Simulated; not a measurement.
# Si2O8Fe4, PBE +U: a self-consistent calculation at fixed positions

Program: an electronic-structure code (development build), plane waves with its own PAW datasets. The cell matches entry 1529934 of the Crystallography Open Database, at 1.048 times its volume per atom.

## Input

Lengths are in Å, energies in eV and positions fractional. Keys for the starting density, mixing and convergence are left out.

```yaml
crystal:
  lattice:
    - [0.0, 4.17058143, 4.17058143]
    - [4.17058143, 0.0, 4.17058143]
    - [4.17058143, 4.17058143, 0.0]
  atoms:
    - { symbol: Si, position: [0.125, 0.125, 0.125] }
    - { symbol: Si, position: [0.875, 0.875, 0.875] }
    - { symbol: O, position: [0.2409, 0.2409, 0.2409] }
    - { symbol: O, position: [0.2227, 0.7591, 0.7591] }
    - { symbol: O, position: [0.2409, 0.2409, 0.7773] }
    - { symbol: O, position: [0.7591, 0.2227, 0.7591] }
    - { symbol: O, position: [0.7773, 0.2409, 0.2409] }
    - { symbol: O, position: [0.7591, 0.7591, 0.7591] }
    - { symbol: O, position: [0.2409, 0.7773, 0.2409] }
    - { symbol: O, position: [0.7591, 0.7591, 0.2227] }
    - { symbol: Fe, position: [0.5, 0.5, 0.5], spin: 4.0 }
    - { symbol: Fe, position: [0.0, 0.5, 0.5], spin: 4.0 }
    - { symbol: Fe, position: [0.5, 0.5, 0.0], spin: -4.0 }
    - { symbol: Fe, position: [0.5, 0.0, 0.5], spin: -4.0 }
kpoints:
  mp_grid: { grid: [4, 4, 4], shift: [0.0, 0.0, 0.0] }
magnetization:
  spin_polarized: true
scf:
  occupations: { method: tetrahedron }
hamiltonian:
  pseudopotentials: { kind: paw }
  xc: pbe
  hubbard:
    projectors: all-electron-ortho-atomic
    sites: [{ species: Fe, l: d, u_eff: 3.7 }]
basis:
  ecutwfc: 420
```

## Result

- Free energy: -23732.9333 eV per cell, -1695.2095 eV per atom (its zero depends on the PAW datasets)
- Valence electrons: 120
- k-points at the start of the run: 18
- Spin: collinear
- Total spin moment of the cell: about 0.0 μB

Electrons near each atom are the smooth valence density's integral over a sphere (radii in Å: Si 1.40, O 0.95, Fe 1.40). The spheres may overlap, only waves up to 11 Å⁻¹ are summed, and the values aren't ionic charges. The spin moments are the program's own, from other spheres that don't overlap.

| Atom | Electrons | Spin moment, μB |
|---|---|---|
| Si 1 | 6.42 | 0.00 |
| Si 2 | 6.42 | 0.00 |
| O 3 | 5.82 | -0.03 |
| O 4 | 5.82 | -0.03 |
| O 5 | 5.82 | 0.03 |
| O 6 | 5.82 | 0.03 |
| O 7 | 5.82 | -0.03 |
| O 8 | 5.82 | -0.03 |
| O 9 | 5.82 | 0.03 |
| O 10 | 5.82 | 0.03 |
| Fe 11 | 15.33 | 3.47 |
| Fe 12 | 15.33 | 3.47 |
| Fe 13 | 15.33 | -3.47 |
| Fe 14 | 15.33 | -3.47 |

Long-wave Fourier components of the smooth valence density, as its integral over the cell times exp(-iG·r), in electrons:

| h k l | d, Å | Re | Im |
|---|---|---|---|
| 0 0 1 | 4.816 | -20.4 | 0.00 |
| 0 1 0 | 4.816 | -20.4 | 0.00 |
| 1 0 0 | 4.816 | -20.4 | 0.00 |
| 1 1 1 | 4.816 | 20.4 | 0.00 |
| 1 2 1 | 2.949 | -2.32 | 0.00 |
| 2 1 1 | 2.949 | -2.30 | 0.00 |
| 0 1 -1 | 2.949 | 2.30 | 0.00 |
| 1 0 -1 | 2.949 | 2.32 | 0.00 |
| 1 1 2 | 2.949 | -2.32 | 0.00 |
| 1 -1 0 | 2.949 | 2.32 | 0.00 |
| 0 1 2 | 2.515 | -21.8 | 0.00 |
| 0 2 1 | 2.515 | -21.8 | 0.00 |
| 1 0 2 | 2.515 | -21.8 | 0.00 |
| 1 1 -1 | 2.515 | 21.8 | 0.00 |

This state isn't known to be the ground state.
